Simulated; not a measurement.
# Rb4Cl4O15, a composed functional: a self-consistent calculation at fixed positions

Program: an electronic-structure code (development build), plane waves with its own PAW datasets. The cell is a crystal's, with a point defect. It was generated, and needn't be a real material.

## Input

Lengths are in Å, energies in eV and positions fractional. Keys for the starting density, mixing and convergence are left out.

```yaml
crystal:
  lattice:
    - [-3.666498, 7.396585, 3.724267]
    - [3.590977, -3.631792, 7.240012]
    - [3.827474, 3.796682, -0.035803]
  atoms:
    - { symbol: Rb, position: [0.24859, 0.377618, 0.874481] }
    - { symbol: Rb, position: [0.251343, 0.874274, 0.379308] }
    - { symbol: Rb, position: [0.751391, 0.130032, 0.627571] }
    - { symbol: Rb, position: [0.750953, 0.624683, 0.125733] }
    - { symbol: Cl, position: [0.994726, 0.994608, 0.005477] }
    - { symbol: Cl, position: [0.001234, 0.501187, 0.501892] }
    - { symbol: Cl, position: [0.503015, 0.752707, 0.753501] }
    - { symbol: Cl, position: [0.502847, 0.251161, 0.248664] }
    - { symbol: O, position: [0.062919, 0.093355, 0.231986] }
    - { symbol: O, position: [0.060031, 0.596308, 0.723447] }
    - { symbol: O, position: [0.56146, 0.846657, 0.969238] }
    - { symbol: O, position: [0.563473, 0.345083, 0.471086] }
    - { symbol: O, position: [0.311852, 0.715537, 0.843621] }
    - { symbol: O, position: [0.308852, 0.213457, 0.343623] }
    - { symbol: O, position: [0.809304, 0.967829, 0.088628] }
    - { symbol: O, position: [0.808421, 0.470314, 0.596505] }
    - { symbol: O, position: [0.061617, 0.592947, 0.215537] }
    - { symbol: O, position: [0.565476, 0.84428, 0.458071] }
    - { symbol: O, position: [0.562119, 0.346235, 0.965934] }
    - { symbol: O, position: [0.063873, 0.345126, 0.470511] }
    - { symbol: O, position: [0.068669, 0.844076, 0.967203] }
    - { symbol: O, position: [0.557346, 0.592841, 0.720406] }
    - { symbol: O, position: [0.570244, 0.093495, 0.221798] }
kpoints:
  mp_grid: { grid: [2, 2, 4], shift: [0.5, 0.5, 0.0] }
magnetization:
  spin_polarized: false
scf:
  occupations: { method: fermi_dirac }
  lower_state_search: "off"
hamiltonian:
  pseudopotentials: { kind: paw }
  xc: { exchange: r2scan, correlation: pbe }
total_charge: -2
basis:
  ecutwfc: 500
```

## Result

- Free energy: -25930.7442 eV per cell, -1127.4237 eV per atom (its zero depends on the PAW datasets)
- Energy extrapolated to zero smearing: -25930.6625 eV per cell
- Valence electrons: 156
- k-points at the start of the run: 8
- Spin: not polarised

Electrons near each atom are the smooth valence density's integral over a sphere (radii in Å: Rb 1.40, Cl 1.28, O 0.95). The spheres may overlap, only waves up to 11 Å⁻¹ are summed, and the values aren't ionic charges.

| Atom | Electrons |
|---|---|
| Rb 1 | 7.48 |
| Rb 2 | 7.49 |
| Rb 3 | 7.49 |
| Rb 4 | 7.49 |
| Cl 5 | 7.76 |
| Cl 6 | 8.26 |
| Cl 7 | 8.30 |
| Cl 8 | 8.11 |
| O 9 | 5.64 |
| O 10 | 5.71 |
| O 11 | 5.74 |
| O 12 | 5.70 |
| O 13 | 5.70 |
| O 14 | 5.68 |
| O 15 | 5.74 |
| O 16 | 5.68 |
| O 17 | 5.68 |
| O 18 | 5.64 |
| O 19 | 5.68 |
| O 20 | 5.78 |
| O 21 | 5.76 |
| O 22 | 5.77 |
| O 23 | 5.73 |

Long-wave Fourier components of the smooth valence density, as its integral over the cell times exp(-iG·r), in electrons:

| h k l | d, Å | Re | Im |
|---|---|---|---|
| 0 1 0 | 8.734 | -5.09 | 3.62 |
| 1 0 0 | 8.558 | -5.42 | 2.67 |
| 1 -1 0 | 6.701 | -6.08 | -0.99 |
| 1 1 0 | 5.656 | -2.65 | 4.90 |
| 0 0 1 | 5.163 | 1.10 | -5.33 |
| 1 0 1 | 5.120 | -1.00 | -4.99 |
| 1 -1 1 | 4.535 | 1.91 | -4.73 |
| 0 1 1 | 4.529 | -2.29 | -5.00 |
| 0 2 0 | 4.367 | -1.40 | 4.96 |
| 0 1 -1 | 4.364 | 27.0 | 35.0 |
| 1 1 1 | 4.309 | 19.5 | 27.6 |
| 2 0 0 | 4.279 | 19.4 | -27.1 |
| 1 -2 0 | 4.185 | 19.9 | 26.3 |
| 2 -1 0 | 4.126 | -5.07 | 0.22 |

This state isn't known to be the ground state.
